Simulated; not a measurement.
# In8Co4, PBE: a self-consistent calculation at fixed positions

Program: an electronic-structure code (development build), plane waves with its own PAW datasets. The cell is a slab in vacuum. It was generated, and needn't be a real material.

## Input

Lengths are in Å, energies in eV and positions fractional. Keys for the starting density, mixing and convergence are left out.

```yaml
crystal:
  lattice:
    - [5.448146, 0.0, 0.0]
    - [-1.360062, -11.177019, 0.0]
    - [0.0, 0.0, 16.026724]
  atoms:
    - { symbol: In, position: [0.169358, 0.495524, 0.066932] }
    - { symbol: In, position: [0.111471, 0.269121, 0.180965] }
    - { symbol: In, position: [0.686729, 0.586932, 0.017361] }
    - { symbol: In, position: [0.306596, 0.056751, 0.11998] }
    - { symbol: In, position: [0.653964, 0.460719, 0.195649] }
    - { symbol: In, position: [0.616364, 0.299881, 0.048418] }
    - { symbol: In, position: [0.775813, 0.859636, 0.100522] }
    - { symbol: In, position: [0.218902, 0.781408, 0.028236] }
    - { symbol: Co, position: [0.817486, 0.095274, 0.100701] }
    - { symbol: Co, position: [0.448067, 0.667146, 0.147379] }
    - { symbol: Co, position: [0.58772, 0.224303, 0.201206] }
    - { symbol: Co, position: [0.968088, 0.65933, 0.153176] }
kpoints:
  mp_grid: { grid: [4, 2, 1], shift: [0.5, 0.5, 0.0] }
magnetization:
  spin_polarized: false
scf:
  occupations: { method: fermi_dirac, width: 0.1232 }
  lower_state_search: "off"
hamiltonian:
  pseudopotentials: { kind: paw }
  xc: pbe
basis:
  ecutwfc: 420
```

## Result

- Free energy: -65278.8025 eV per cell, -5439.9002 eV per atom (its zero depends on the PAW datasets)
- Energy extrapolated to zero smearing: -65278.4054 eV per cell
- Valence electrons: 172
- k-points at the start of the run: 4
- Spin: not polarised

Electrons near each atom are the smooth valence density's integral over a sphere (radii in Å: In 1.40, Co 1.39). The spheres may overlap, only waves up to 11 Å⁻¹ are summed, and the values aren't ionic charges.

| Atom | Electrons |
|---|---|
| In 1 | 11.49 |
| In 2 | 11.42 |
| In 3 | 11.45 |
| In 4 | 11.42 |
| In 5 | 11.44 |
| In 6 | 11.43 |
| In 7 | 11.45 |
| In 8 | 11.42 |
| Co 9 | 16.36 |
| Co 10 | 16.42 |
| Co 11 | 16.43 |
| Co 12 | 16.41 |

Long-wave Fourier components of the smooth valence density, as its integral over the cell times exp(-iG·r), in electrons:

| h k l | d, Å | Re | Im |
|---|---|---|---|
| 0 0 1 | 16.027 | 116 | -105 |
| 0 1 0 | 11.177 | -19.2 | -0.98 |
| 0 1 1 | 9.168 | -20.9 | 19.2 |
| 0 1 -1 | 9.168 | -0.80 | -0.94 |
| 0 0 2 | 8.013 | 9.24 | -117 |
| 0 1 2 | 6.513 | 2.46 | 24.5 |
| 0 1 -2 | 6.513 | 0.46 | 16.6 |
| 0 2 0 | 5.588 | -21.1 | -34.0 |
| 1 0 0 | 5.408 | -11.0 | 19.8 |
| 0 0 3 | 5.342 | -46.9 | -52.0 |
| 0 2 1 | 5.277 | -33.3 | -3.97 |
| 0 2 -1 | 5.277 | 16.4 | -39.3 |
| 1 0 1 | 5.124 | 9.63 | 19.6 |
| 1 0 -1 | 5.124 | -17.1 | 3.36 |

This state isn't known to be the ground state.
